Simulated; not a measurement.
# Cr6Os2, PBEsol: a self-consistent calculation at fixed positions

Program: an electronic-structure code (development build), plane waves with its own PAW datasets. The cell is strained, with displaced atoms. It was generated, and needn't be a real material.

## Input

Lengths are in Å, energies in eV and positions fractional. Keys for the starting density, mixing and convergence are left out.

```yaml
crystal:
  lattice:
    - [4.727865, 0.004902, -0.001581]
    - [0.004902, 4.730673, 0.001581]
    - [-0.001581, 0.001581, 4.733354]
  atoms:
    - { symbol: Cr, position: [0.255881, 0.991286, 0.50087] }
    - { symbol: Cr, position: [0.490047, 0.745017, 0.979412] }
    - { symbol: Cr, position: [0.74798, 0.006643, 0.501636] }
    - { symbol: Cr, position: [0.477448, 0.231219, 0.01161] }
    - { symbol: Cr, position: [0.001805, 0.503657, 0.742061] }
    - { symbol: Cr, position: [0.007802, 0.490792, 0.248568] }
    - { symbol: Os, position: [0.977544, 0.011688, 0.008665] }
    - { symbol: Os, position: [0.506925, 0.498446, 0.50646] }
kpoints:
  mp_grid: { grid: [4, 4, 4], shift: [0.0, 0.0, 0.5] }
magnetization:
  spin_polarized: false
scf:
  occupations: { method: fermi_dirac }
  lower_state_search: "off"
hamiltonian:
  pseudopotentials: { kind: paw }
  xc: pbesol
basis:
  ecutwfc: 420
```

## Result

- Free energy: -42596.3333 eV per cell, -5324.5417 eV per atom (its zero depends on the PAW datasets)
- Energy extrapolated to zero smearing: -42596.1486 eV per cell
- Valence electrons: 116
- k-points at the start of the run: 32
- Spin: not polarised

Electrons near each atom are the smooth valence density's integral over a sphere (radii in Å: Cr 1.40, Os 1.40). The spheres may overlap, only waves up to 11 Å⁻¹ are summed, and the values aren't ionic charges.

| Atom | Electrons |
|---|---|
| Cr 1 | 13.74 |
| Cr 2 | 13.76 |
| Cr 3 | 13.81 |
| Cr 4 | 13.79 |
| Cr 5 | 13.75 |
| Cr 6 | 13.76 |
| Os 7 | 15.05 |
| Os 8 | 15.05 |

Long-wave Fourier components of the smooth valence density, as its integral over the cell times exp(-iG·r), in electrons:

| h k l | d, Å | Re | Im |
|---|---|---|---|
| 0 0 1 | 4.733 | -0.62 | 0.66 |
| 0 1 0 | 4.731 | 0.99 | -1.23 |
| 1 0 0 | 4.728 | -0.57 | -0.78 |
| 1 1 0 | 3.348 | -1.22 | 0.30 |
| 0 1 1 | 3.347 | -1.63 | -1.72 |
| 1 0 -1 | 3.346 | 0.56 | 0.46 |
| 0 1 -1 | 3.345 | 4.14 | 0.15 |
| 1 0 1 | 3.344 | -0.22 | -2.61 |
| 1 -1 0 | 3.341 | -1.77 | 2.60 |
| 1 1 -1 | 2.733 | -2.88 | 0.42 |
| 1 1 1 | 2.733 | -0.13 | 0.78 |
| 1 -1 -1 | 2.731 | 2.06 | 2.31 |
| 1 -1 1 | 2.728 | 0.73 | 1.91 |
| 0 0 2 | 2.367 | 28.7 | -1.58 |

This state isn't known to be the ground state.
